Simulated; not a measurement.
# Er2Se6La2, PBE: a self-consistent calculation at fixed positions

Program: an electronic-structure code (development build), plane waves with its own PAW datasets. The cell is a slab in vacuum. It was generated, and needn't be a real material.

## Input

Lengths are in Å, energies in eV and positions fractional. Keys for the starting density, mixing and convergence are left out.

```yaml
crystal:
  lattice:
    - [9.221115, 0.0, 0.0]
    - [0.349982, 9.984805, 0.0]
    - [0.0, 0.0, 11.803275]
  atoms:
    - { symbol: Er, position: [0.827617, 0.002422, 0.141488] }
    - { symbol: Er, position: [0.835747, 0.491794, 0.122186] }
    - { symbol: Se, position: [0.142427, 0.04952, 0.12273] }
    - { symbol: Se, position: [0.529721, 0.55126, 0.143403] }
    - { symbol: Se, position: [0.520216, 0.93832, 0.149368] }
    - { symbol: Se, position: [0.143403, 0.428553, 0.113592] }
    - { symbol: Se, position: [0.761428, 0.239739, 0.061981] }
    - { symbol: Se, position: [0.909453, 0.735267, 0.177115] }
    - { symbol: La, position: [0.418989, 0.239345, 0.077434] }
    - { symbol: La, position: [0.267689, 0.752597, 0.188039] }
kpoints:
  mp_grid: { grid: [2, 2, 1], shift: [0.5, 0.0, 0.0] }
magnetization:
  spin_polarized: false
scf:
  occupations: { method: fermi_dirac }
  lower_state_search: "off"
hamiltonian:
  pseudopotentials: { kind: paw }
  xc: pbe
basis:
  ecutwfc: 420
```

## Result

- Free energy: -69497.7605 eV per cell, -6949.7760 eV per atom (its zero depends on the PAW datasets)
- Energy extrapolated to zero smearing: -69497.1212 eV per cell
- Valence electrons: 162
- k-points at the start of the run: 2
- Spin: not polarised

Electrons near each atom are the smooth valence density's integral over a sphere (radii in Å: Er 1.40, Se 1.40, La 1.40). The spheres may overlap, only waves up to 11 Å⁻¹ are summed, and the values aren't ionic charges.

| Atom | Electrons |
|---|---|
| Er 1 | 19.94 |
| Er 2 | 19.95 |
| Se 3 | 14.88 |
| Se 4 | 14.91 |
| Se 5 | 14.93 |
| Se 6 | 14.89 |
| Se 7 | 15.11 |
| Se 8 | 15.06 |
| La 9 | 8.04 |
| La 10 | 8.05 |

Long-wave Fourier components of the smooth valence density, as its integral over the cell times exp(-iG·r), in electrons:

| h k l | d, Å | Re | Im |
|---|---|---|---|
| 0 0 1 | 11.803 | 105 | -111 |
| 0 1 0 | 9.985 | 0.81 | -2.10 |
| 1 0 0 | 9.216 | 13.9 | 26.4 |
| 0 1 1 | 7.623 | 10.2 | -16.9 |
| 0 1 -1 | 7.623 | -13.1 | -12.2 |
| 1 0 1 | 7.264 | 24.9 | 8.65 |
| 1 0 -1 | 7.264 | -7.69 | 29.8 |
| 1 1 0 | 6.893 | 0.22 | -1.14 |
| 1 -1 0 | 6.657 | -3.53 | -1.00 |
| 1 1 1 | 5.953 | 1.56 | 0.10 |
| 1 1 -1 | 5.953 | 1.83 | -5.65 |
| 0 0 2 | 5.902 | -8.19 | -129 |
| 1 -1 1 | 5.798 | -5.35 | -1.85 |
| 1 -1 -1 | 5.798 | -4.52 | 1.92 |

This state isn't known to be the ground state.
